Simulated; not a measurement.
# Se6Cu6, PBEsol: a self-consistent calculation at fixed positions

Program: an electronic-structure code (development build), plane waves with its own PAW datasets. The cell matches entry 2106765 of the Crystallography Open Database, at 0.965 times its volume per atom.

## Input

Lengths are in Å, energies in eV and positions fractional. Keys for the starting density, mixing and convergence are left out.

```yaml
crystal:
  lattice:
    - [3.80437012, 0.0, 0.0]
    - [-1.90218506, 3.29468334, 0.0]
    - [0.0, 0.0, 16.3587915]
  atoms:
    - { symbol: Se, position: [0.0, 0.0, 0.0705] }
    - { symbol: Se, position: [0.0, 0.0, 0.5705] }
    - { symbol: Se, position: [0.0, 0.0, 0.4295] }
    - { symbol: Se, position: [0.0, 0.0, 0.9295] }
    - { symbol: Cu, position: [0.3333, 0.6667, 0.1078] }
    - { symbol: Cu, position: [0.6666, 0.3333, 0.6078] }
    - { symbol: Cu, position: [0.3333, 0.6667, 0.3922] }
    - { symbol: Cu, position: [0.6667, 0.3334, 0.8922] }
    - { symbol: Cu, position: [0.3333, 0.6667, 0.75] }
    - { symbol: Cu, position: [0.6666, 0.3333, 0.25] }
    - { symbol: Se, position: [0.3333, 0.6667, 0.25] }
    - { symbol: Se, position: [0.6666, 0.3333, 0.75] }
kpoints:
  mp_grid: { grid: [6, 6, 2], shift: [0.0, 0.0, 0.5] }
magnetization:
  spin_polarized: false
scf:
  occupations: { method: fermi_dirac }
  lower_state_search: "off"
hamiltonian:
  pseudopotentials: { kind: paw }
  xc: pbesol
basis:
  ecutwfc: 420
```

## Result

- Free energy: -72078.0653 eV per cell, -6006.5054 eV per atom (its zero depends on the PAW datasets)
- Energy extrapolated to zero smearing: -72078.0023 eV per cell
- Valence electrons: 210
- k-points at the start of the run: 36
- Spin: not polarised

Electrons near each atom are the smooth valence density's integral over a sphere (radii in Å: Se 1.40, Cu 1.40). The spheres may overlap, only waves up to 11 Å⁻¹ are summed, and the values aren't ionic charges.

| Atom | Electrons |
|---|---|
| Se 1 | 15.35 |
| Se 2 | 15.35 |
| Se 3 | 15.35 |
| Se 4 | 15.35 |
| Cu 5 | 19.07 |
| Cu 6 | 19.07 |
| Cu 7 | 19.07 |
| Cu 8 | 19.07 |
| Cu 9 | 19.13 |
| Cu 10 | 19.13 |
| Se 11 | 15.63 |
| Se 12 | 15.63 |

Long-wave Fourier components of the smooth valence density, as its integral over the cell times exp(-iG·r), in electrons:

| h k l | d, Å | Re | Im |
|---|---|---|---|
| 0 0 2 | 8.179 | -12.9 | 0.00 |
| 0 0 4 | 4.090 | -11.2 | 0.00 |
| 0 1 0 | 3.295 | -11.2 | 0.00 |
| 1 0 0 | 3.295 | -11.2 | -0.01 |
| 1 -1 0 | 3.295 | -11.2 | -0.02 |
| 0 1 1 | 3.230 | 26.3 | 0.00 |
| 0 1 -1 | 3.230 | -26.3 | 0.01 |
| 1 0 1 | 3.230 | -26.3 | 0.00 |
| 1 0 -1 | 3.230 | 26.3 | 0.01 |
| 1 -1 1 | 3.230 | 26.3 | 0.01 |
| 1 -1 -1 | 3.230 | -26.3 | -0.01 |
| 0 1 2 | 3.056 | 47.1 | -0.01 |
| 0 1 -2 | 3.056 | 47.1 | 0.01 |
| 1 0 2 | 3.056 | 47.1 | 0.01 |

This state isn't known to be the ground state.
